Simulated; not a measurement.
# Cs4Si2As4, PBE: a self-consistent calculation at fixed positions

Program: an electronic-structure code (development build), plane waves with its own PAW datasets. The cell is strained, with displaced atoms. It was generated, and needn't be a real material.

## Input

Lengths are in Å, energies in eV and positions fractional. Keys for the starting density, mixing and convergence are left out.

```yaml
crystal:
  lattice:
    - [0.001744, -0.015183, 6.469049]
    - [7.240552, -3.817522, 3.245436]
    - [7.237052, 3.814175, -3.241518]
  atoms:
    - { symbol: Cs, position: [0.350681, 0.022298, 0.692485] }
    - { symbol: Cs, position: [0.674288, 0.947211, 0.312509] }
    - { symbol: Cs, position: [0.168083, 0.661752, 0.045886] }
    - { symbol: Cs, position: [0.863141, 0.314895, 0.978271] }
    - { symbol: Si, position: [0.284677, 0.480411, 0.546646] }
    - { symbol: Si, position: [0.747112, 0.49811, 0.531448] }
    - { symbol: As, position: [0.338204, 0.742977, 0.409461] }
    - { symbol: As, position: [0.64737, 0.248857, 0.562872] }
    - { symbol: As, position: [0.110119, 0.455003, 0.722106] }
    - { symbol: As, position: [0.804828, 0.547156, 0.246292] }
kpoints:
  mp_grid: { grid: [4, 3, 3], shift: [0.0, 0.0, 0.0] }
magnetization:
  spin_polarized: false
scf:
  occupations: { method: fermi_dirac }
  lower_state_search: "off"
hamiltonian:
  pseudopotentials: { kind: paw }
  xc: pbe
basis:
  ecutwfc: 420
```

## Result

- Free energy: -43381.8646 eV per cell, -4338.1865 eV per atom (its zero depends on the PAW datasets)
- Energy extrapolated to zero smearing: -43381.8612 eV per cell
- Valence electrons: 104
- k-points at the start of the run: 19
- Spin: not polarised

Electrons near each atom are the smooth valence density's integral over a sphere (radii in Å: Cs 1.40, Si 1.40, As 1.40). The spheres may overlap, only waves up to 11 Å⁻¹ are summed, and the values aren't ionic charges.

| Atom | Electrons |
|---|---|
| Cs 1 | 6.70 |
| Cs 2 | 6.70 |
| Cs 3 | 6.71 |
| Cs 4 | 6.71 |
| Si 5 | 3.44 |
| Si 6 | 3.83 |
| As 7 | 14.28 |
| As 8 | 14.11 |
| As 9 | 14.49 |
| As 10 | 13.94 |

Long-wave Fourier components of the smooth valence density, as its integral over the cell times exp(-iG·r), in electrons:

| h k l | d, Å | Re | Im |
|---|---|---|---|
| 0 1 1 | 7.239 | 23.8 | 1.32 |
| 0 1 0 | 6.742 | -26.2 | 0.62 |
| 0 0 1 | 6.739 | -24.0 | -1.87 |
| 1 1 0 | 5.907 | -0.89 | -4.20 |
| 1 0 -1 | 5.905 | 3.08 | -4.50 |
| 1 1 -1 | 4.942 | 3.19 | 2.98 |
| 1 0 0 | 4.919 | -0.22 | 3.11 |
| 1 2 0 | 4.083 | 16.6 | 5.40 |
| 1 0 -2 | 4.080 | -17.2 | 2.13 |
| 0 2 1 | 4.077 | -3.76 | 1.72 |
| 0 1 2 | 4.076 | -10.4 | 1.38 |
| 1 1 1 | 4.069 | -21.8 | -8.85 |
| 1 -1 -1 | 4.068 | 17.2 | 5.32 |
| 1 2 1 | 3.869 | 3.22 | 3.01 |

This state isn't known to be the ground state.
